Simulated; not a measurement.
# K4Mg4F12, PBEsol: a self-consistent calculation at fixed positions

Program: an electronic-structure code (development build), plane waves with its own PAW datasets. The cell is strained, with displaced atoms. It was generated, and needn't be a real material.

## Input

Lengths are in Å, energies in eV and positions fractional. Keys for the starting density, mixing and convergence are left out.

```yaml
crystal:
  lattice:
    - [7.966018, 4.207743, 0.104061]
    - [0.101234, 8.213019, 0.20349]
    - [0.001158, 0.101745, 4.12634]
  atoms:
    - { symbol: K, position: [0.245791, 0.124459, 0.483796] }
    - { symbol: K, position: [0.236334, 0.632479, 0.470929] }
    - { symbol: K, position: [0.739998, 0.357999, 0.486945] }
    - { symbol: K, position: [0.744357, 0.849845, 0.494993] }
    - { symbol: Mg, position: [0.015476, 0.010061, 0.000495] }
    - { symbol: Mg, position: [0.005449, 0.487464, 0.041667] }
    - { symbol: Mg, position: [0.491819, 0.276414, 0.04255] }
    - { symbol: Mg, position: [0.508366, 0.754016, 0.989966] }
    - { symbol: F, position: [0.263269, 0.347572, 0.940552] }
    - { symbol: F, position: [0.244858, 0.860991, 0.033051] }
    - { symbol: F, position: [0.738437, 0.131973, 0.967542] }
    - { symbol: F, position: [0.744606, 0.615481, 0.972347] }
    - { symbol: F, position: [0.998377, 0.245654, 0.986793] }
    - { symbol: F, position: [0.017981, 0.741162, 0.975408] }
    - { symbol: F, position: [0.504533, 0.987897, 0.998055] }
    - { symbol: F, position: [0.51816, 0.483323, 0.955089] }
    - { symbol: F, position: [0.981388, 0.015276, 0.482484] }
    - { symbol: F, position: [0.019386, 0.508293, 0.513844] }
    - { symbol: F, position: [0.510873, 0.246999, 0.491824] }
    - { symbol: F, position: [0.48976, 0.762517, 0.479307] }
kpoints:
  mp_grid: { grid: [3, 3, 5], shift: [0.0, 0.0, 0.5] }
magnetization:
  spin_polarized: false
scf:
  occupations: { method: fermi_dirac }
  lower_state_search: "off"
hamiltonian:
  pseudopotentials: { kind: paw }
  xc: pbesol
basis:
  ecutwfc: 420
```

## Result

- Free energy: -23347.9463 eV per cell, -1167.3973 eV per atom (its zero depends on the PAW datasets)
- Energy extrapolated to zero smearing: -23347.9463 eV per cell
- Valence electrons: 160
- k-points at the start of the run: 23
- Spin: not polarised

Electrons near each atom are the smooth valence density's integral over a sphere (radii in Å: K 1.40, Mg 1.40, F 0.96). The spheres may overlap, only waves up to 11 Å⁻¹ are summed, and the values aren't ionic charges.

| Atom | Electrons |
|---|---|
| K 1 | 7.84 |
| K 2 | 7.87 |
| K 3 | 7.87 |
| K 4 | 7.84 |
| Mg 5 | 9.93 |
| Mg 6 | 9.42 |
| Mg 7 | 10.17 |
| Mg 8 | 9.82 |
| F 9 | 6.74 |
| F 10 | 6.75 |
| F 11 | 6.72 |
| F 12 | 6.74 |
| F 13 | 6.75 |
| F 14 | 6.70 |
| F 15 | 6.72 |
| F 16 | 6.75 |
| F 17 | 6.72 |
| F 18 | 6.72 |
| F 19 | 6.73 |
| F 20 | 6.72 |

Long-wave Fourier components of the smooth valence density, as its integral over the cell times exp(-iG·r), in electrons:

| h k l | d, Å | Re | Im |
|---|---|---|---|
| 1 0 0 | 7.914 | -1.12 | -0.84 |
| 1 1 0 | 7.359 | 1.59 | -1.07 |
| 0 1 0 | 7.210 | -0.78 | -2.02 |
| 2 1 0 | 4.489 | 1.99 | 1.36 |
| 1 -1 0 | 4.388 | -0.71 | -0.72 |
| 0 0 1 | 4.123 | 29.9 | -0.81 |
| 1 2 0 | 4.102 | 30.8 | -8.56 |
| 2 0 0 | 3.957 | 30.5 | -8.55 |
| 2 2 0 | 3.680 | 3.99 | 1.78 |
| 1 1 1 | 3.666 | 0.57 | -4.52 |
| 1 0 -1 | 3.657 | 1.71 | -0.28 |
| 1 0 1 | 3.656 | -3.30 | -0.75 |
| 0 1 1 | 3.648 | -0.48 | -3.61 |
| 0 2 0 | 3.605 | -6.47 | 2.43 |

This state isn't known to be the ground state.
